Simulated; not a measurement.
# ClLuO4Bi2, PBE: a self-consistent calculation at fixed positions

Program: an electronic-structure code (development build), plane waves with its own PAW datasets. The cell matches entry 1526508 of the Crystallography Open Database, at 0.987 times its volume per atom.

## Input

Lengths are in Å, energies in eV and positions fractional. Keys for the starting density, mixing and convergence are left out.

```yaml
crystal:
  lattice:
    - [3.806614, 0.0, 0.0]
    - [0.0, 3.806614, 0.0]
    - [0.0, 0.0, 8.817579]
  atoms:
    - { symbol: Cl, position: [0.0, 0.0, 0.5] }
    - { symbol: Lu, position: [0.0, 0.0, 0.0] }
    - { symbol: O, position: [0.5, 0.0, 0.848] }
    - { symbol: O, position: [0.0, 0.5, 0.848] }
    - { symbol: O, position: [0.5, 0.0, 0.152] }
    - { symbol: O, position: [0.0, 0.5, 0.152] }
    - { symbol: Bi, position: [0.5, 0.5, 0.7193] }
    - { symbol: Bi, position: [0.5, 0.5, 0.2807] }
kpoints:
  mp_grid: { grid: [5, 5, 2], shift: [0.5, 0.5, 0.0] }
magnetization:
  spin_polarized: false
scf:
  occupations: { method: fermi_dirac }
  lower_state_search: "off"
hamiltonian:
  pseudopotentials: { kind: paw }
  xc: pbe
basis:
  ecutwfc: 420
```

## Result

- Free energy: -42880.6766 eV per cell, -5360.0846 eV per atom (its zero depends on the PAW datasets)
- Energy extrapolated to zero smearing: -42880.6766 eV per cell
- Valence electrons: 86
- k-points at the start of the run: 12
- Spin: not polarised

Electrons near each atom are the smooth valence density's integral over a sphere (radii in Å: Cl 1.28, Lu 1.40, O 0.95, Bi 1.40). The spheres may overlap, only waves up to 11 Å⁻¹ are summed, and the values aren't ionic charges.

| Atom | Electrons |
|---|---|
| Cl 1 | 6.21 |
| Lu 2 | 23.00 |
| O 3 | 5.72 |
| O 4 | 5.72 |
| O 5 | 5.72 |
| O 6 | 5.72 |
| Bi 7 | 12.78 |
| Bi 8 | 12.78 |

Long-wave Fourier components of the smooth valence density, as its integral over the cell times exp(-iG·r), in electrons:

| h k l | d, Å | Re | Im |
|---|---|---|---|
| 0 0 1 | 8.818 | 25.4 | 0.00 |
| 0 0 2 | 4.409 | -1.20 | 0.00 |
| 0 1 0 | 3.807 | 4.75 | 0.00 |
| 1 0 0 | 3.807 | 4.75 | 0.00 |
| 0 1 1 | 3.495 | 18.0 | 0.00 |
| 0 1 -1 | 3.495 | 18.0 | 0.00 |
| 1 0 1 | 3.495 | 18.0 | 0.00 |
| 1 0 -1 | 3.495 | 18.0 | 0.00 |
| 0 0 3 | 2.939 | 4.83 | 0.00 |
| 0 1 2 | 2.881 | 34.0 | 0.00 |
| 0 1 -2 | 2.881 | 34.0 | 0.00 |
| 1 0 2 | 2.881 | 34.0 | 0.00 |
| 1 0 -2 | 2.881 | 34.0 | 0.00 |
| 1 1 0 | 2.692 | 16.2 | 0.00 |

This state isn't known to be the ground state.
